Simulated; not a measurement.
# Sr4Fe2O2F6, r2SCAN: a self-consistent calculation at fixed positions

Program: an electronic-structure code (development build), plane waves with its own PAW datasets. The cell is a known structure type with other elements put in, then strained and with its atoms displaced. It was generated, and needn't be a real material.

## Input

Lengths are in Å, energies in eV and positions fractional. Keys for the starting density, mixing and convergence are left out.

```yaml
crystal:
  lattice:
    - [4.034306, -0.00237, -0.013914]
    - [-0.00237, 4.035203, -0.006482]
    - [-0.047412, -0.022086, 13.827396]
  atoms:
    - { symbol: Sr, position: [0.238133, 0.252378, 0.118312] }
    - { symbol: Sr, position: [0.754169, 0.752819, 0.879678] }
    - { symbol: Sr, position: [0.250845, 0.257712, 0.39293] }
    - { symbol: Sr, position: [0.736216, 0.745451, 0.608003] }
    - { symbol: Fe, position: [0.747486, 0.750207, 0.2697] }
    - { symbol: Fe, position: [0.260834, 0.259254, 0.730298] }
    - { symbol: O, position: [0.746131, 0.763528, 0.068872] }
    - { symbol: O, position: [0.254921, 0.253591, 0.931452] }
    - { symbol: F, position: [0.246055, 0.768817, 0.248827] }
    - { symbol: F, position: [0.751731, 0.254709, 0.24701] }
    - { symbol: F, position: [0.741982, 0.252012, 0.758463] }
    - { symbol: F, position: [0.256731, 0.752618, 0.752673] }
    - { symbol: F, position: [0.737052, 0.751143, 0.421277] }
    - { symbol: F, position: [0.268635, 0.237745, 0.582213] }
kpoints:
  mp_grid: { grid: [5, 5, 2], shift: [0.5, 0.0, 0.5] }
magnetization:
  spin_polarized: false
scf:
  occupations: { method: fermi_dirac }
  lower_state_search: "off"
hamiltonian:
  pseudopotentials: { kind: paw }
  xc: r2scan
basis:
  ecutwfc: 500
```

## Result

- Free energy: -29195.9678 eV per cell, -2085.4263 eV per atom (its zero depends on the PAW datasets)
- Energy extrapolated to zero smearing: -29195.8472 eV per cell
- Valence electrons: 126
- k-points at the start of the run: 25
- Spin: not polarised

Electrons near each atom are the smooth valence density's integral over a sphere (radii in Å: Sr 1.40, Fe 1.40, O 0.95, F 0.96). The spheres may overlap, only waves up to 11 Å⁻¹ are summed, and the values aren't ionic charges.

| Atom | Electrons |
|---|---|
| Sr 1 | 7.96 |
| Sr 2 | 7.96 |
| Sr 3 | 7.97 |
| Sr 4 | 7.98 |
| Fe 5 | 15.70 |
| Fe 6 | 15.74 |
| O 7 | 5.48 |
| O 8 | 5.48 |
| F 9 | 6.75 |
| F 10 | 6.75 |
| F 11 | 6.76 |
| F 12 | 6.76 |
| F 13 | 6.71 |
| F 14 | 6.72 |

Long-wave Fourier components of the smooth valence density, as its integral over the cell times exp(-iG·r), in electrons:

| h k l | d, Å | Re | Im |
|---|---|---|---|
| 0 0 1 | 13.827 | -5.17 | 0.24 |
| 0 0 2 | 6.913 | -35.8 | 0.41 |
| 0 0 3 | 4.609 | 7.80 | -0.12 |
| 0 1 0 | 4.035 | 0.21 | -0.02 |
| 1 0 0 | 4.034 | -2.90 | 0.06 |
| 1 0 -1 | 3.880 | -18.6 | 2.28 |
| 0 1 -1 | 3.877 | -20.0 | 0.68 |
| 0 1 1 | 3.870 | 20.6 | -1.53 |
| 1 0 1 | 3.866 | 22.1 | -1.89 |
| 1 0 -2 | 3.495 | 9.44 | -0.44 |
| 0 1 -2 | 3.490 | 8.94 | 0.50 |
| 0 1 2 | 3.480 | -7.92 | -0.52 |
| 1 0 2 | 3.474 | -8.46 | 0.47 |
| 0 0 4 | 3.457 | 17.6 | -0.94 |

This state isn't known to be the ground state.
